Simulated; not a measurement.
# H, r2SCAN: a self-consistent calculation at fixed positions

Program: an electronic-structure code (development build), plane waves with its own PAW datasets. The system is an isolated atom, molecule or cluster in a periodic box.

## Input

Lengths are in Å, energies in eV and positions fractional. Keys for the starting density, mixing and convergence are left out.

```yaml
crystal:
  lattice:
    - [8.809126, 0.0, 0.0]
    - [0.0, 9.439955, 0.0]
    - [0.0, 0.0, 8.468941]
  atoms:
    - { symbol: H, position: [0.441898, 0.700296, 0.88145] }
kpoints:
  mp_grid: { grid: [1, 1, 1], shift: [0.0, 0.0, 0.0] }
magnetization:
  spin_polarized: false
scf:
  occupations: { method: fermi_dirac }
  lower_state_search: "off"
hamiltonian:
  pseudopotentials: { kind: paw }
  xc: r2scan
basis:
  ecutwfc: 500
```

## Result

- Free energy: -12.4617 eV per cell, -12.4617 eV per atom (its zero depends on the PAW datasets)
- Energy extrapolated to zero smearing: -12.3924 eV per cell
- Valence electrons: 1
- k-points at the start of the run: 1
- Spin: not polarised

Electrons near each atom are the smooth valence density's integral over a sphere (radii in Å: H 0.66). The spheres may overlap, only waves up to 11 Å⁻¹ are summed, and the values aren't ionic charges.

| Atom | Electrons |
|---|---|
| H 1 | 0.41 |

Long-wave Fourier components of the smooth valence density, as its integral over the cell times exp(-iG·r), in electrons:

| h k l | d, Å | Re | Im |
|---|---|---|---|
| 0 1 0 | 9.440 | -0.28 | 0.89 |
| 1 0 0 | 8.809 | -0.86 | -0.33 |
| 0 0 1 | 8.469 | 0.67 | 0.62 |
| 1 1 0 | 6.441 | 0.54 | -0.67 |
| 1 -1 0 | 6.441 | -0.05 | 0.86 |
| 0 1 1 | 6.304 | -0.74 | 0.42 |
| 0 1 -1 | 6.304 | 0.36 | 0.77 |
| 1 0 1 | 6.105 | -0.38 | -0.76 |
| 1 0 -1 | 6.105 | -0.78 | 0.31 |
| 1 1 1 | 5.127 | 0.78 | -0.12 |
| 1 1 -1 | 5.127 | -0.05 | -0.79 |
| 1 -1 1 | 5.127 | -0.56 | 0.55 |
| 1 -1 -1 | 5.127 | 0.50 | 0.61 |
| 0 2 0 | 4.720 | -0.61 | -0.44 |

This state isn't known to be the ground state.
